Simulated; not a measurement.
# Al2CaTeO6, PBE: a self-consistent calculation at fixed positions

Program: an electronic-structure code (development build), plane waves with its own PAW datasets. The cell is a known structure type with other elements put in, then strained and with its atoms displaced. It was generated, and needn't be a real material.

## Input

Lengths are in Å, energies in eV and positions fractional. Keys for the starting density, mixing and convergence are left out.

```yaml
crystal:
  lattice:
    - [-0.107089, 3.812424, 3.795947]
    - [3.825129, 0.000302, 3.688556]
    - [3.793018, 3.672923, 0.032413]
  atoms:
    - { symbol: Al, position: [0.259382, 0.244373, 0.248824] }
    - { symbol: Al, position: [0.754205, 0.757611, 0.740264] }
    - { symbol: Ca, position: [0.993804, 0.997345, 0.002257] }
    - { symbol: Te, position: [0.522967, 0.510787, 0.488657] }
    - { symbol: O, position: [0.737111, 0.26966, 0.263748] }
    - { symbol: O, position: [0.268402, 0.737282, 0.275291] }
    - { symbol: O, position: [0.252457, 0.724265, 0.743093] }
    - { symbol: O, position: [0.744695, 0.243887, 0.733865] }
    - { symbol: O, position: [0.270328, 0.256238, 0.742511] }
    - { symbol: O, position: [0.725872, 0.732033, 0.275338] }
kpoints:
  mp_grid: { grid: [4, 4, 4], shift: [0.0, 0.5, 0.0] }
magnetization:
  spin_polarized: false
scf:
  occupations: { method: cold, width: 0.2455 }
  lower_state_search: "off"
hamiltonian:
  pseudopotentials: { kind: paw }
  xc: pbe
basis:
  ecutwfc: 420
```

## Result

- Free energy: -13266.4392 eV per cell, -1326.6439 eV per atom (its zero depends on the PAW datasets)
- Energy extrapolated to zero smearing: -13266.4378 eV per cell
- Valence electrons: 68
- k-points at the start of the run: 32
- Spin: not polarised

Electrons near each atom are the smooth valence density's integral over a sphere (radii in Å: Al 1.40, Ca 1.40, Te 1.40, O 0.95). The spheres may overlap, only waves up to 11 Å⁻¹ are summed, and the values aren't ionic charges.

| Atom | Electrons |
|---|---|
| Al 1 | 1.51 |
| Al 2 | 1.54 |
| Ca 3 | 9.88 |
| Te 4 | 17.80 |
| O 5 | 5.86 |
| O 6 | 5.90 |
| O 7 | 5.83 |
| O 8 | 5.94 |
| O 9 | 5.80 |
| O 10 | 6.18 |

Long-wave Fourier components of the smooth valence density, as its integral over the cell times exp(-iG·r), in electrons:

| h k l | d, Å | Re | Im |
|---|---|---|---|
| 1 0 0 | 4.496 | -7.13 | 1.94 |
| 1 1 1 | 4.333 | -8.98 | 1.84 |
| 0 1 0 | 4.327 | -6.71 | 0.83 |
| 0 0 1 | 4.279 | -7.44 | -0.78 |
| 0 1 1 | 3.860 | 26.5 | 0.14 |
| 1 0 1 | 3.739 | 26.1 | -0.25 |
| 1 1 0 | 3.724 | 25.8 | -1.61 |
| 1 -1 0 | 2.735 | 5.90 | -0.02 |
| 1 0 -1 | 2.705 | 5.71 | -2.67 |
| 2 1 1 | 2.688 | 5.61 | -1.05 |
| 1 2 1 | 2.655 | 5.67 | -1.65 |
| 1 1 2 | 2.639 | 6.01 | -0.70 |
| 0 1 -1 | 2.591 | 5.32 | -2.10 |
| 1 -1 -1 | 2.358 | -1.87 | 1.36 |

This state isn't known to be the ground state.
